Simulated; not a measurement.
# BaMoMn2O5, r2SCAN: a self-consistent calculation at fixed positions

Program: an electronic-structure code (development build), plane waves with its own PAW datasets. The cell is a slab in vacuum. It was generated, and needn't be a real material.

## Input

Lengths are in Å, energies in eV and positions fractional. Keys for the starting density, mixing and convergence are left out.

```yaml
crystal:
  lattice:
    - [6.501073, 0.0, 0.0]
    - [1.410968, 6.593909, 0.0]
    - [0.0, 0.0, 16.248498]
  atoms:
    - { symbol: Ba, position: [0.164186, 0.773327, 0.110068] }
    - { symbol: Mo, position: [0.165599, 0.29502, 0.119387], spin: 2.0 }
    - { symbol: Mn, position: [0.691634, 0.486561, 0.09885], spin: -4.5 }
    - { symbol: Mn, position: [0.602943, 0.034102, 0.139837], spin: 4.5 }
    - { symbol: O, position: [0.31218, 0.052569, 0.02565] }
    - { symbol: O, position: [0.461266, 0.390378, 0.121702] }
    - { symbol: O, position: [0.781065, 0.810841, 0.037557] }
    - { symbol: O, position: [0.894176, 0.111413, 0.119667] }
    - { symbol: O, position: [0.026101, 0.431422, 0.043552] }
kpoints:
  mp_grid: { grid: [3, 3, 1], shift: [0.0, 0.5, 0.0] }
magnetization:
  spin_polarized: true
scf:
  occupations: { method: fermi_dirac }
hamiltonian:
  pseudopotentials: { kind: paw }
  xc: r2scan
basis:
  ecutwfc: 500
```

## Result

- Free energy: -21576.8659 eV per cell, -2397.4295 eV per atom (its zero depends on the PAW datasets)
- Energy extrapolated to zero smearing: -21576.8198 eV per cell
- Valence electrons: 84
- k-points at the start of the run: 5
- Spin: collinear
- Total spin moment of the cell: about 2.0 μB

Electrons near each atom are the smooth valence density's integral over a sphere (radii in Å: Ba 1.40, Mo 1.40, Mn 1.40, O 0.95). The spheres may overlap, only waves up to 11 Å⁻¹ are summed, and the values aren't ionic charges. The spin moments are the program's own, from other spheres that don't overlap.

| Atom | Electrons | Spin moment, μB |
|---|---|---|
| Ba 1 | 7.38 | 0.02 |
| Mo 2 | 13.04 | 0.56 |
| Mn 3 | 14.17 | -3.58 |
| Mn 4 | 13.72 | 4.05 |
| O 5 | 5.41 | 0.24 |
| O 6 | 5.71 | 0.01 |
| O 7 | 5.37 | -0.40 |
| O 8 | 5.56 | -0.02 |
| O 9 | 5.76 | -0.05 |

Long-wave Fourier components of the smooth valence density, as its integral over the cell times exp(-iG·r), in electrons:

| h k l | d, Å | Re | Im |
|---|---|---|---|
| 0 0 1 | 16.248 | 64.9 | -47.2 |
| 0 0 2 | 8.124 | 20.9 | -66.8 |
| 0 1 0 | 6.594 | 0.16 | -14.3 |
| 1 0 0 | 6.357 | -2.18 | 5.70 |
| 0 1 1 | 6.110 | -11.9 | -10.2 |
| 0 1 -1 | 6.110 | 9.39 | -8.98 |
| 1 0 1 | 5.920 | 4.43 | 7.93 |
| 1 0 -1 | 5.920 | -4.25 | 0.23 |
| 0 0 3 | 5.416 | -19.7 | -52.2 |
| 1 1 0 | 5.146 | -12.2 | -0.30 |
| 0 1 2 | 5.120 | -17.7 | 3.14 |
| 0 1 -2 | 5.120 | 10.8 | -0.64 |
| 1 0 2 | 5.007 | 11.5 | 4.01 |
| 1 0 -2 | 5.007 | -1.52 | -3.84 |

This state isn't known to be the ground state.
